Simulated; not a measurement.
# Bi2Mg2Sr, PBEsol: a self-consistent calculation at fixed positions

Program: an electronic-structure code (development build), plane waves with its own PAW datasets. The cell is a known structure type with other elements put in, then strained and with its atoms displaced. It was generated, and needn't be a real material.

## Input

Lengths are in Å, energies in eV and positions fractional. Keys for the starting density, mixing and convergence are left out.

```yaml
crystal:
  lattice:
    - [2.454165, 4.412906, 0.072726]
    - [-2.324982, 4.338322, -0.077304]
    - [0.253756, -0.004471, 8.35501]
  atoms:
    - { symbol: Bi, position: [0.359871, 0.372429, 0.279417] }
    - { symbol: Bi, position: [0.621502, 0.76119, 0.725054] }
    - { symbol: Mg, position: [0.386876, 0.247947, 0.614976] }
    - { symbol: Mg, position: [0.603742, 0.668941, 0.299386] }
    - { symbol: Sr, position: [0.944207, 0.047435, 0.012838] }
kpoints:
  mp_grid: { grid: [4, 4, 2], shift: [0.5, 0.0, 0.5] }
magnetization:
  spin_polarized: false
scf:
  occupations: { method: fermi_dirac }
  lower_state_search: "off"
hamiltonian:
  pseudopotentials: { kind: paw }
  xc: pbesol
basis:
  ecutwfc: 420
```

## Result

- Free energy: -31800.1739 eV per cell, -6360.0348 eV per atom (its zero depends on the PAW datasets)
- Energy extrapolated to zero smearing: -31800.1642 eV per cell
- Valence electrons: 60
- k-points at the start of the run: 16
- Spin: not polarised

Electrons near each atom are the smooth valence density's integral over a sphere (radii in Å: Bi 1.40, Mg 1.40, Sr 1.40). The spheres may overlap, only waves up to 11 Å⁻¹ are summed, and the values aren't ionic charges.

| Atom | Electrons |
|---|---|
| Bi 1 | 13.11 |
| Bi 2 | 13.06 |
| Mg 3 | 9.15 |
| Mg 4 | 9.03 |
| Sr 5 | 7.97 |

Long-wave Fourier components of the smooth valence density, as its integral over the cell times exp(-iG·r), in electrons:

| h k l | d, Å | Re | Im |
|---|---|---|---|
| 0 0 1 | 8.343 | -5.86 | -3.24 |
| 1 1 0 | 4.374 | -9.33 | 1.94 |
| 1 0 0 | 4.243 | -21.1 | 0.97 |
| 0 0 2 | 4.171 | -19.3 | -3.77 |
| 0 1 0 | 4.136 | -4.33 | 0.12 |
| 1 1 -1 | 3.878 | 6.05 | 6.66 |
| 1 1 1 | 3.870 | 16.8 | -11.6 |
| 1 0 1 | 3.867 | 7.66 | 5.42 |
| 0 1 -1 | 3.789 | 13.0 | -8.94 |
| 1 0 -1 | 3.703 | 19.7 | 3.88 |
| 0 1 1 | 3.627 | 2.52 | 12.2 |
| 1 0 2 | 3.058 | 15.8 | -0.70 |
| 1 1 -2 | 3.022 | 6.37 | -0.55 |
| 0 1 -2 | 3.021 | 18.1 | -4.33 |

This state isn't known to be the ground state.
